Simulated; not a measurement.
# Ta2Al2O7, r2SCAN: a self-consistent calculation at fixed positions

Program: an electronic-structure code (development build), plane waves with its own PAW datasets. The cell is a crystal's, with a point defect. It was generated, and needn't be a real material.

## Input

Lengths are in Å, energies in eV and positions fractional. Keys for the starting density, mixing and convergence are left out.

```yaml
crystal:
  lattice:
    - [0.056736, 3.677863, -0.023492]
    - [5.848892, -1.747764, 0.043804]
    - [1.870936, 0.067739, -6.374863]
  atoms:
    - { symbol: Ta, position: [0.082647, 0.227226, 0.788796] }
    - { symbol: Ta, position: [0.907777, 0.778116, 0.226487] }
    - { symbol: Al, position: [0.22824, 0.37833, 0.182827] }
    - { symbol: Al, position: [0.798434, 0.591755, 0.819546] }
    - { symbol: O, position: [0.161381, 0.303394, 0.494371] }
    - { symbol: O, position: [0.867388, 0.716971, 0.525504] }
    - { symbol: O, position: [0.239086, 0.532228, 0.834409] }
    - { symbol: O, position: [0.735381, 0.472413, 0.13108] }
    - { symbol: O, position: [0.090342, 0.119265, 0.136718] }
    - { symbol: O, position: [0.9325, 0.884188, 0.905917] }
    - { symbol: O, position: [0.378681, 0.731151, 0.209563] }
kpoints:
  mp_grid: { grid: [5, 3, 3], shift: [0.0, 0.5, 0.0] }
magnetization:
  spin_polarized: false
scf:
  occupations: { method: fermi_dirac }
  lower_state_search: "off"
hamiltonian:
  pseudopotentials: { kind: paw }
  xc: r2scan
basis:
  ecutwfc: 500
```

## Result

- Free energy: -24961.1166 eV per cell, -2269.1924 eV per atom (its zero depends on the PAW datasets)
- Energy extrapolated to zero smearing: -24961.1151 eV per cell
- Valence electrons: 74
- k-points at the start of the run: 23
- Spin: not polarised

Electrons near each atom are the smooth valence density's integral over a sphere (radii in Å: Ta 1.40, Al 1.40, O 0.95). The spheres may overlap, only waves up to 11 Å⁻¹ are summed, and the values aren't ionic charges.

| Atom | Electrons |
|---|---|
| Ta 1 | 11.69 |
| Ta 2 | 12.26 |
| Al 3 | 3.92 |
| Al 4 | 3.54 |
| O 5 | 5.73 |
| O 6 | 5.76 |
| O 7 | 5.96 |
| O 8 | 5.93 |
| O 9 | 5.97 |
| O 10 | 5.88 |
| O 11 | 5.99 |

Long-wave Fourier components of the smooth valence density, as its integral over the cell times exp(-iG·r), in electrons:

| h k l | d, Å | Re | Im |
|---|---|---|---|
| 0 0 1 | 6.385 | 10.9 | -5.23 |
| 0 1 0 | 5.647 | -5.83 | 5.39 |
| 0 1 1 | 4.964 | 16.7 | -0.80 |
| 0 1 -1 | 3.748 | -10.2 | 2.00 |
| 1 0 0 | 3.523 | 23.9 | -4.11 |
| 1 -1 0 | 3.469 | 20.9 | 3.16 |
| 1 0 1 | 3.221 | 8.59 | 4.13 |
| 0 0 2 | 3.192 | -9.67 | -3.02 |
| 0 1 2 | 3.180 | 1.09 | -2.12 |
| 1 -1 -1 | 3.146 | 11.9 | -0.42 |
| 1 0 -1 | 2.964 | -4.59 | -3.36 |
| 1 -1 1 | 2.959 | -8.95 | 0.42 |
| 0 2 1 | 2.895 | 10.0 | 3.81 |
| 0 2 0 | 2.824 | -14.2 | 0.18 |

This state isn't known to be the ground state.
